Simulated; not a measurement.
# Cl16Os4, r2SCAN: a self-consistent calculation at fixed positions

Program: an electronic-structure code (development build), plane waves with its own PAW datasets. The cell is strained, with displaced atoms. It was generated, and needn't be a real material.

## Input

Lengths are in Å, energies in eV and positions fractional. Keys for the starting density, mixing and convergence are left out.

```yaml
crystal:
  lattice:
    - [8.077611, -0.128931, 3.530309]
    - [4.082563, -4.081595, -3.476998]
    - [-0.036348, 8.362797, -3.750892]
  atoms:
    - { symbol: Cl, position: [0.415761, 0.155703, 0.770751] }
    - { symbol: Cl, position: [0.166421, 0.658574, 0.020944] }
    - { symbol: Cl, position: [0.917372, 0.152253, 0.257285] }
    - { symbol: Cl, position: [0.679405, 0.652, 0.518352] }
    - { symbol: Cl, position: [0.318586, 0.350939, 0.482705] }
    - { symbol: Cl, position: [0.078115, 0.84273, 0.734393] }
    - { symbol: Cl, position: [0.816591, 0.345755, 0.976535] }
    - { symbol: Cl, position: [0.567883, 0.848344, 0.234076] }
    - { symbol: Os, position: [0.00102, 0.999825, 0.994594] }
    - { symbol: Os, position: [0.505683, 0.994414, 0.503342] }
    - { symbol: Os, position: [0.24641, 0.502925, 0.741888] }
    - { symbol: Os, position: [0.747182, 0.501715, 0.235018] }
    - { symbol: Cl, position: [0.446754, 0.645182, 0.828557] }
    - { symbol: Cl, position: [0.213601, 0.143728, 0.063336] }
    - { symbol: Cl, position: [0.962995, 0.644618, 0.317877] }
    - { symbol: Cl, position: [0.705023, 0.133955, 0.573913] }
    - { symbol: Cl, position: [0.290294, 0.858626, 0.435553] }
    - { symbol: Cl, position: [0.028116, 0.36156, 0.676771] }
    - { symbol: Cl, position: [0.792118, 0.848923, 0.922345] }
    - { symbol: Cl, position: [0.529888, 0.367129, 0.184911] }
kpoints:
  mp_grid: { grid: [3, 3, 2], shift: [0.0, 0.0, 0.5] }
magnetization:
  spin_polarized: false
scf:
  occupations: { method: fermi_dirac }
  lower_state_search: "off"
hamiltonian:
  pseudopotentials: { kind: paw }
  xc: r2scan
basis:
  ecutwfc: 500
```

## Result

- Free energy: -62936.9829 eV per cell, -3146.8491 eV per atom (its zero depends on the PAW datasets)
- Energy extrapolated to zero smearing: -62936.5995 eV per cell
- Valence electrons: 176
- k-points at the start of the run: 9
- Spin: not polarised

Electrons near each atom are the smooth valence density's integral over a sphere (radii in Å: Cl 1.28, Os 1.40). The spheres may overlap, only waves up to 11 Å⁻¹ are summed, and the values aren't ionic charges.

| Atom | Electrons |
|---|---|
| Cl 1 | 6.26 |
| Cl 2 | 6.27 |
| Cl 3 | 6.28 |
| Cl 4 | 6.27 |
| Cl 5 | 6.27 |
| Cl 6 | 6.36 |
| Cl 7 | 6.30 |
| Cl 8 | 6.30 |
| Os 9 | 14.91 |
| Os 10 | 14.94 |
| Os 11 | 14.97 |
| Os 12 | 14.85 |
| Cl 13 | 6.28 |
| Cl 14 | 6.21 |
| Cl 15 | 6.20 |
| Cl 16 | 6.29 |
| Cl 17 | 6.22 |
| Cl 18 | 6.19 |
| Cl 19 | 6.22 |
| Cl 20 | 6.20 |

Long-wave Fourier components of the smooth valence density, as its integral over the cell times exp(-iG·r), in electrons:

| h k l | d, Å | Re | Im |
|---|---|---|---|
| 0 0 1 | 8.588 | 1.18 | 1.46 |
| 1 0 0 | 8.216 | 0.28 | -0.40 |
| 1 0 -1 | 6.143 | 0.26 | -0.40 |
| 0 1 0 | 5.996 | -0.37 | 1.85 |
| 1 1 -1 | 5.819 | 61.5 | -1.66 |
| 0 1 -1 | 5.816 | -0.49 | -1.76 |
| 1 1 0 | 5.807 | -0.17 | 0.57 |
| 1 0 1 | 5.750 | 60.4 | 2.45 |
| 0 1 1 | 4.337 | -0.43 | 0.47 |
| 0 0 2 | 4.294 | 0.23 | -2.76 |
| 1 -1 0 | 4.241 | -0.73 | 0.08 |
| 1 1 -2 | 4.206 | 0.32 | -2.34 |
| 1 1 1 | 4.192 | 1.30 | -2.23 |
| 0 1 -2 | 4.137 | 56.1 | -3.10 |

This state isn't known to be the ground state.
